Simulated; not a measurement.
# Si2CeOs2, r2SCAN: a self-consistent calculation at fixed positions

Program: an electronic-structure code (development build), plane waves with its own PAW datasets. The cell is a known structure type with other elements put in, at an estimated volume. It was generated, and needn't be a real material.

## Input

Lengths are in Å, energies in eV and positions fractional. Keys for the starting density, mixing and convergence are left out.

```yaml
crystal:
  lattice:
    - [0.0, 4.287067, 0.0]
    - [4.287067, 0.0, 0.0]
    - [2.143533, 2.143533, -5.018117]
  atoms:
    - { symbol: Si, position: [0.375, 0.375, 0.25] }
    - { symbol: Si, position: [0.625, 0.625, 0.75] }
    - { symbol: Ce, position: [0.0, 0.0, 0.0] }
    - { symbol: Os, position: [0.75, 0.25, 0.5] }
    - { symbol: Os, position: [0.25, 0.75, 0.5] }
kpoints:
  mp_grid: { grid: [5, 5, 4], shift: [0.5, 0.5, 0.5] }
magnetization:
  spin_polarized: false
scf:
  occupations: { method: fermi_dirac }
  lower_state_search: standard
hamiltonian:
  pseudopotentials: { kind: paw }
  xc: r2scan
basis:
  ecutwfc: 500
```

## Result

- Free energy: -30666.5504 eV per cell, -6133.3101 eV per atom (its zero depends on the PAW datasets)
- Energy extrapolated to zero smearing: -30666.4554 eV per cell
- Valence electrons: 52
- k-points at the start of the run: 30
- Spin: not polarised

Electrons near each atom are the smooth valence density's integral over a sphere (radii in Å: Si 1.40, Ce 1.40, Os 1.40). The spheres may overlap, only waves up to 11 Å⁻¹ are summed, and the values aren't ionic charges.

| Atom | Electrons |
|---|---|
| Si 1 | 3.79 |
| Si 2 | 3.79 |
| Ce 3 | 9.23 |
| Os 4 | 14.93 |
| Os 5 | 14.93 |

Long-wave Fourier components of the smooth valence density, as its integral over the cell times exp(-iG·r), in electrons:

| h k l | d, Å | Re | Im |
|---|---|---|---|
| 0 0 1 | 5.018 | -17.8 | 0.00 |
| 0 1 0 | 3.942 | 3.89 | 0.00 |
| 0 1 1 | 3.942 | 3.89 | 0.00 |
| 1 0 0 | 3.942 | 3.89 | 0.00 |
| 1 0 1 | 3.942 | 3.89 | 0.00 |
| 1 1 1 | 3.031 | -11.7 | 0.00 |
| 1 -1 0 | 3.031 | -11.7 | 0.00 |
| 0 1 2 | 2.637 | 4.45 | 0.00 |
| 0 1 -1 | 2.637 | 4.45 | 0.00 |
| 1 0 2 | 2.637 | 4.45 | 0.00 |
| 1 0 -1 | 2.637 | 4.45 | 0.00 |
| 1 1 0 | 2.595 | 18.7 | 0.00 |
| 1 1 2 | 2.595 | 18.7 | 0.00 |
| 1 -1 1 | 2.595 | 18.7 | 0.00 |

This state isn't known to be the ground state.
